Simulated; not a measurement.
# Rh2O4, PBE +U: a self-consistent calculation at fixed positions

Program: an electronic-structure code (development build), plane waves with its own PAW datasets. The cell is a known structure type with other elements put in, then strained and with its atoms displaced. It was generated, and needn't be a real material.

## Input

Lengths are in Å, energies in eV and positions fractional. Keys for the starting density, mixing and convergence are left out.

```yaml
crystal:
  lattice:
    - [4.383503, -0.056961, 0.004875]
    - [-0.056961, 4.223457, 0.016108]
    - [0.003372, 0.01114, 3.012242]
  atoms:
    - { symbol: Rh, position: [0.016008, 0.989142, 0.026052] }
    - { symbol: Rh, position: [0.514146, 0.482435, 0.507605] }
    - { symbol: O, position: [0.291006, 0.308869, 0.971163] }
    - { symbol: O, position: [0.215785, 0.762034, 0.488046] }
    - { symbol: O, position: [0.695799, 0.695371, 0.963431] }
    - { symbol: O, position: [0.810858, 0.201056, 0.500018] }
kpoints:
  mp_grid: { grid: [4, 4, 6], shift: [0.0, 0.0, 0.0] }
magnetization:
  spin_polarized: true
scf:
  occupations: { method: fermi_dirac }
hamiltonian:
  pseudopotentials: { kind: paw }
  xc: pbe
  hubbard:
    projectors: all-electron-ortho-atomic
    sites:
      - { species: Rh, l: d, u_eff: 0.87 }
      - { species: O, l: p, u_eff: 0.0 }
    v: [{ species: [Rh, O], l: [d, p], v: 0.28, r_cut: 2.142 }]
basis:
  ecutwfc: 420
```

## Result

- Free energy: -15067.3860 eV per cell, -2511.2310 eV per atom (its zero depends on the PAW datasets)
- Energy extrapolated to zero smearing: -15067.3326 eV per cell
- Valence electrons: 58
- k-points at the start of the run: 52
- Spin: collinear, with every site's spin moment under 0.01 μB

Electrons near each atom are the smooth valence density's integral over a sphere (radii in Å: Rh 1.40, O 0.95). The spheres may overlap, only waves up to 11 Å⁻¹ are summed, and the values aren't ionic charges.

| Atom | Electrons |
|---|---|
| Rh 1 | 17.48 |
| Rh 2 | 18.06 |
| O 3 | 5.90 |
| O 4 | 5.83 |
| O 5 | 5.87 |
| O 6 | 5.84 |

Long-wave Fourier components of the smooth valence density, as its integral over the cell times exp(-iG·r), in electrons:

| h k l | d, Å | Re | Im |
|---|---|---|---|
| 1 0 0 | 4.382 | -0.01 | -0.54 |
| 0 1 0 | 4.222 | -1.58 | -0.25 |
| 1 -1 0 | 3.082 | 22.3 | -1.87 |
| 0 0 1 | 3.012 | -0.27 | 0.25 |
| 1 1 0 | 3.001 | 22.7 | -0.03 |
| 1 0 1 | 2.485 | 12.4 | -3.97 |
| 1 0 -1 | 2.480 | 13.6 | 0.75 |
| 0 1 1 | 2.461 | 13.5 | -0.98 |
| 0 1 -1 | 2.443 | 12.9 | 3.74 |
| 2 0 0 | 2.191 | 3.95 | -2.42 |
| 1 -1 -1 | 2.158 | 12.4 | -1.29 |
| 1 -1 1 | 2.150 | 11.8 | 0.18 |
| 1 1 1 | 2.134 | -11.5 | -2.89 |
| 1 1 -1 | 2.119 | -11.6 | 1.42 |

This state isn't known to be the ground state.
